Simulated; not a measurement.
# Ti2F6, PBE +U: a self-consistent calculation at fixed positions

Program: an electronic-structure code (development build), plane waves with its own PAW datasets. The cell is a known structure type with other elements put in, at an estimated volume. It was generated, and needn't be a real material.

## Input

Lengths are in Å, energies in eV and positions fractional. Keys for the starting density, mixing and convergence are left out.

```yaml
crystal:
  lattice:
    - [0.0, 3.87422017, 3.87422017]
    - [3.87422017, 0.0, 3.87422017]
    - [3.87422017, 3.87422017, 0.0]
  atoms:
    - { symbol: Ti, position: [0.0, 0.0, 0.0], spin: 1.0 }
    - { symbol: Ti, position: [0.5, 0.5, 0.5], spin: 1.0 }
    - { symbol: F, position: [0.75, 0.25, 0.25] }
    - { symbol: F, position: [0.25, 0.75, 0.75] }
    - { symbol: F, position: [0.25, 0.75, 0.25] }
    - { symbol: F, position: [0.75, 0.25, 0.75] }
    - { symbol: F, position: [0.25, 0.25, 0.75] }
    - { symbol: F, position: [0.75, 0.75, 0.25] }
kpoints:
  mp_grid: { grid: [4, 4, 4], shift: [0.0, 0.0, 0.0] }
magnetization:
  spin_polarized: true
scf:
  occupations: { method: gaussian, width: 0.0442 }
hamiltonian:
  pseudopotentials: { kind: paw }
  xc: pbe
  hubbard:
    projectors: all-electron-ortho-atomic
    sites: [{ species: Ti, l: d, u_eff: 3.59 }]
basis:
  ecutwfc: 420
```

## Result

- Free energy: -9855.2424 eV per cell, -1231.9053 eV per atom (its zero depends on the PAW datasets)
- Energy extrapolated to zero smearing: -9855.2424 eV per cell
- Valence electrons: 66
- k-points at the start of the run: 36 (the crystal's symmetry wasn't imposed)
- Spin: collinear
- Total spin moment of the cell: about 2.0 μB

Electrons near each atom are the smooth valence density's integral over a sphere (radii in Å: Ti 1.40, F 0.96). The spheres may overlap, only waves up to 11 Å⁻¹ are summed, and the values aren't ionic charges. The spin moments are the program's own, from other spheres that don't overlap.

| Atom | Electrons | Spin moment, μB |
|---|---|---|
| Ti 1 | 11.74 | 0.71 |
| Ti 2 | 11.74 | 0.71 |
| F 3 | 6.80 | 0.01 |
| F 4 | 6.80 | 0.01 |
| F 5 | 6.80 | 0.01 |
| F 6 | 6.80 | 0.01 |
| F 7 | 6.79 | 0.00 |
| F 8 | 6.79 | 0.00 |

Long-wave Fourier components of the smooth valence density, as its integral over the cell times exp(-iG·r), in electrons:

| h k l | d, Å | Re | Im |
|---|---|---|---|
| 0 0 1 | 4.474 | 0.02 | 0.00 |
| 0 1 0 | 4.474 | -0.02 | 0.00 |
| 1 0 0 | 4.474 | -0.02 | 0.00 |
| 1 1 1 | 4.474 | 0.02 | 0.00 |
| 0 1 1 | 3.874 | 28.9 | 0.00 |
| 1 0 1 | 3.874 | 28.9 | 0.00 |
| 1 1 0 | 3.874 | 29.0 | 0.00 |
| 0 1 -1 | 2.740 | 2.88 | 0.00 |
| 1 0 -1 | 2.740 | 2.88 | 0.00 |
| 1 1 2 | 2.740 | 2.72 | 0.00 |
| 1 -1 0 | 2.740 | 2.97 | 0.00 |
| 1 2 1 | 2.740 | 2.88 | 0.00 |
| 2 1 1 | 2.740 | 2.88 | 0.00 |
| 0 2 1 | 2.336 | -0.14 | 0.00 |

This state isn't known to be the ground state.
